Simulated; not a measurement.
# DyNaCs2F6, r2SCAN: a self-consistent calculation at fixed positions

Program: an electronic-structure code (development build), plane waves with its own PAW datasets. The cell is a known structure type with other elements put in, at an estimated volume. It was generated, and needn't be a real material.

## Input

Lengths are in Å, energies in eV and positions fractional. Keys for the starting density, mixing and convergence are left out.

```yaml
crystal:
  lattice:
    - [0.0, 4.56914397, 4.56914397]
    - [4.56914397, 0.0, 4.56914397]
    - [4.56914397, 4.56914397, 0.0]
  atoms:
    - { symbol: Dy, position: [0.0, 0.0, 0.0], spin: 5.0 }
    - { symbol: Na, position: [0.5, 0.5, 0.5] }
    - { symbol: Cs, position: [0.25, 0.25, 0.25] }
    - { symbol: Cs, position: [0.75, 0.75, 0.75] }
    - { symbol: F, position: [0.75278258, 0.24721742, 0.24721742] }
    - { symbol: F, position: [0.24721742, 0.75278258, 0.75278258] }
    - { symbol: F, position: [0.24721742, 0.75278258, 0.24721742] }
    - { symbol: F, position: [0.75278258, 0.24721742, 0.75278258] }
    - { symbol: F, position: [0.24721742, 0.24721742, 0.75278258] }
    - { symbol: F, position: [0.75278258, 0.75278258, 0.24721742] }
kpoints:
  mp_grid: { grid: [4, 4, 4], shift: [0.0, 0.0, 0.0] }
magnetization:
  spin_polarized: true
scf:
  occupations: { method: fermi_dirac }
hamiltonian:
  pseudopotentials: { kind: paw }
  xc: r2scan
basis:
  ecutwfc: 500
```

## Result

- Free energy: -28355.1877 eV per cell, -2835.5188 eV per atom (its zero depends on the PAW datasets)
- Energy extrapolated to zero smearing: -28355.1872 eV per cell
- Valence electrons: 89
- k-points at the start of the run: 36 (the crystal's symmetry wasn't imposed)
- Spin: collinear
- Total spin moment of the cell: about 5.0 μB

Electrons near each atom are the smooth valence density's integral over a sphere (radii in Å: Dy 1.40, Na 1.40, Cs 1.40, F 0.96). The spheres may overlap, only waves up to 11 Å⁻¹ are summed, and the values aren't ionic charges. The spin moments are the program's own, from other spheres that don't overlap.

| Atom | Electrons | Spin moment, μB |
|---|---|---|
| Dy 1 | 17.71 | 4.91 |
| Na 2 | 8.38 | 0.00 |
| Cs 3 | 6.69 | 0.00 |
| Cs 4 | 6.69 | 0.00 |
| F 5 | 6.73 | 0.00 |
| F 6 | 6.73 | 0.00 |
| F 7 | 6.73 | 0.00 |
| F 8 | 6.73 | 0.00 |
| F 9 | 6.73 | 0.00 |
| F 10 | 6.73 | 0.00 |

Long-wave Fourier components of the smooth valence density, as its integral over the cell times exp(-iG·r), in electrons:

| h k l | d, Å | Re | Im |
|---|---|---|---|
| 0 0 1 | 5.276 | 9.20 | 0.00 |
| 0 1 0 | 5.276 | 9.20 | 0.00 |
| 1 0 0 | 5.276 | 9.20 | 0.00 |
| 1 1 1 | 5.276 | 9.20 | 0.00 |
| 0 1 1 | 4.569 | 25.4 | 0.00 |
| 1 0 1 | 4.569 | 25.4 | 0.00 |
| 1 1 0 | 4.569 | 25.4 | 0.00 |
| 0 1 -1 | 3.231 | 15.3 | 0.00 |
| 1 0 -1 | 3.231 | 15.3 | 0.00 |
| 1 1 2 | 3.231 | 15.3 | 0.00 |
| 1 2 1 | 3.231 | 15.3 | 0.00 |
| 1 -1 0 | 3.231 | 15.3 | 0.00 |
| 2 1 1 | 3.231 | 15.3 | 0.00 |
| 0 1 2 | 2.755 | 5.15 | 0.00 |

This state isn't known to be the ground state. An open f shell has many self-consistent states, and a run often ends in a higher one.
